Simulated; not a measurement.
# V6B4, PBE: a self-consistent calculation at fixed positions

Program: an electronic-structure code (development build), plane waves with its own PAW datasets. The cell is strained, with displaced atoms. It was generated, and needn't be a real material.

## Input

Lengths are in Å, energies in eV and positions fractional. Keys for the starting density, mixing and convergence are left out.

```yaml
crystal:
  lattice:
    - [5.941007, 0.042874, 0.000786]
    - [0.042874, 5.841804, -0.002739]
    - [0.000415, -0.001447, 3.128522]
  atoms:
    - { symbol: V, position: [0.992248, 0.02188, 0.958023] }
    - { symbol: V, position: [0.473198, 0.500629, 0.989678] }
    - { symbol: V, position: [0.161364, 0.655892, 0.476052] }
    - { symbol: V, position: [0.342069, 0.17595, 0.493468] }
    - { symbol: V, position: [0.84782, 0.325574, 0.419437] }
    - { symbol: V, position: [0.664209, 0.818544, 0.483859] }
    - { symbol: B, position: [0.382983, 0.880027, 0.00427] }
    - { symbol: B, position: [0.11292, 0.382018, 0.023512] }
    - { symbol: B, position: [0.613409, 0.093432, 0.955909] }
    - { symbol: B, position: [0.909733, 0.622252, 0.006723] }
kpoints:
  mp_grid: { grid: [3, 3, 6], shift: [0.0, 0.0, 0.0] }
magnetization:
  spin_polarized: false
scf:
  occupations: { method: fermi_dirac }
  lower_state_search: "off"
hamiltonian:
  pseudopotentials: { kind: paw }
  xc: pbe
basis:
  ecutwfc: 420
```

## Result

- Free energy: -18103.3895 eV per cell, -1810.3390 eV per atom (its zero depends on the PAW datasets)
- Energy extrapolated to zero smearing: -18103.3089 eV per cell
- Valence electrons: 90
- k-points at the start of the run: 28
- Spin: not polarised

Electrons near each atom are the smooth valence density's integral over a sphere (radii in Å: V 1.40, B 1.15). The spheres may overlap, only waves up to 11 Å⁻¹ are summed, and the values aren't ionic charges.

| Atom | Electrons |
|---|---|
| V 1 | 12.52 |
| V 2 | 12.50 |
| V 3 | 12.67 |
| V 4 | 12.52 |
| V 5 | 12.60 |
| V 6 | 12.48 |
| B 7 | 2.98 |
| B 8 | 3.24 |
| B 9 | 3.02 |
| B 10 | 3.05 |

Long-wave Fourier components of the smooth valence density, as the integral over the cell of the density times exp(-iG·r), in electrons:

| h k l | d, Å | Re | Im |
|---|---|---|---|
| 1 0 0 | 5.941 | 0.94 | -1.82 |
| 0 1 0 | 5.841 | -1.55 | -1.66 |
| 1 1 0 | 4.196 | 4.09 | 1.37 |
| 1 -1 0 | 4.135 | 5.87 | 5.36 |
| 0 0 1 | 3.128 | -10.4 | -3.90 |
| 2 0 0 | 2.970 | 3.63 | 4.15 |
| 0 2 0 | 2.921 | -1.21 | -3.49 |
| 1 0 1 | 2.768 | 2.44 | -1.47 |
| 1 0 -1 | 2.768 | -1.91 | 0.90 |
| 0 1 -1 | 2.759 | 2.04 | -5.15 |
| 0 1 1 | 2.757 | -1.12 | 2.68 |
| 2 1 0 | 2.663 | 21.7 | -2.84 |
| 1 2 0 | 2.636 | -17.5 | -4.25 |
| 2 -1 0 | 2.632 | -21.1 | 0.89 |

This state isn't known to be the ground state.
